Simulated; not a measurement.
# Ga4F6, r2SCANh: a self-consistent calculation at fixed positions

Program: an electronic-structure code (development build), plane waves with its own PAW datasets. The cell is a known structure type with other elements put in, at an estimated volume. It was generated, and needn't be a real material.

## Input

Lengths are in Å, energies in eV and positions fractional. Keys for the starting density, mixing and convergence are left out.

```yaml
crystal:
  lattice:
    - [2.489177, -1.704374, -4.402747]
    - [0.0, 3.016757, -4.402747]
    - [3.232623, 1.704374, 4.402747]
  atoms:
    - { symbol: Ga, position: [0.1, 0.1, 0.3] }
    - { symbol: Ga, position: [0.4, 0.4, 0.2] }
    - { symbol: Ga, position: [0.9, 0.9, 0.7] }
    - { symbol: Ga, position: [0.6, 0.6, 0.8] }
    - { symbol: F, position: [0.7, 0.8, 0.75] }
    - { symbol: F, position: [0.25, 0.7, 0.75] }
    - { symbol: F, position: [0.8, 0.25, 0.75] }
    - { symbol: F, position: [0.3, 0.2, 0.25] }
    - { symbol: F, position: [0.75, 0.3, 0.25] }
    - { symbol: F, position: [0.2, 0.75, 0.25] }
kpoints:
  mp_grid: { grid: [3, 3, 2], shift: [0, 0, 0] }
magnetization:
  spin_polarized: false
scf:
  occupations: { method: fermi_dirac, width: 0.0138 }
hamiltonian:
  pseudopotentials: { kind: paw }
  xc: r2scanh
basis:
  ecutwfc: 500
```

## Result

The hybrid ran on the mesh above. Its free energy and density were then corrected to a 4×4×4 mesh, by adding the change that an r2SCAN run showed between the two meshes.

- Free energy: -19994.1280 eV per cell, -1999.4128 eV per atom (its zero depends on the PAW datasets)
- Valence electrons: 94
- k-points at the start of the run: 8
- Spin: not polarised

Electrons near each atom are the smooth valence density's integral over a sphere (radii in Å: Ga 1.40, F 0.96). The spheres may overlap, only waves up to 11 Å⁻¹ are summed, and the values aren't ionic charges.

| Atom | Electrons |
|---|---|
| Ga 1 | 15.94 |
| Ga 2 | 15.94 |
| Ga 3 | 15.94 |
| Ga 4 | 15.94 |
| F 5 | 7.14 |
| F 6 | 7.14 |
| F 7 | 7.14 |
| F 8 | 7.14 |
| F 9 | 7.14 |
| F 10 | 7.14 |

Long-wave Fourier components of the smooth valence density, as its integral over the cell times exp(-iG·r), in electrons:

| h k l | d, Å | Re | Im |
|---|---|---|---|
| 1 1 0 | 3.895 | 23.0 | 0.00 |
| 0 1 -1 | 3.895 | 23.0 | 0.00 |
| 1 0 -1 | 3.895 | 23.0 | 0.00 |
| 0 1 1 | 2.848 | -37.6 | 0.00 |
| 1 0 1 | 2.848 | -37.6 | 0.00 |
| 1 1 -2 | 2.848 | -37.7 | 0.00 |
| 1 2 -1 | 2.669 | 23.1 | 0.00 |
| 1 -1 0 | 2.669 | 23.1 | 0.00 |
| 2 1 -1 | 2.669 | 23.1 | 0.00 |
| 0 0 2 | 2.411 | -54.0 | 0.00 |
| 1 2 0 | 2.335 | -11.2 | 0.00 |
| 1 2 -2 | 2.335 | 11.2 | 0.00 |
| 1 -1 1 | 2.335 | -11.2 | 0.00 |
| 2 1 0 | 2.335 | 11.2 | 0.00 |

This state isn't known to be the ground state.
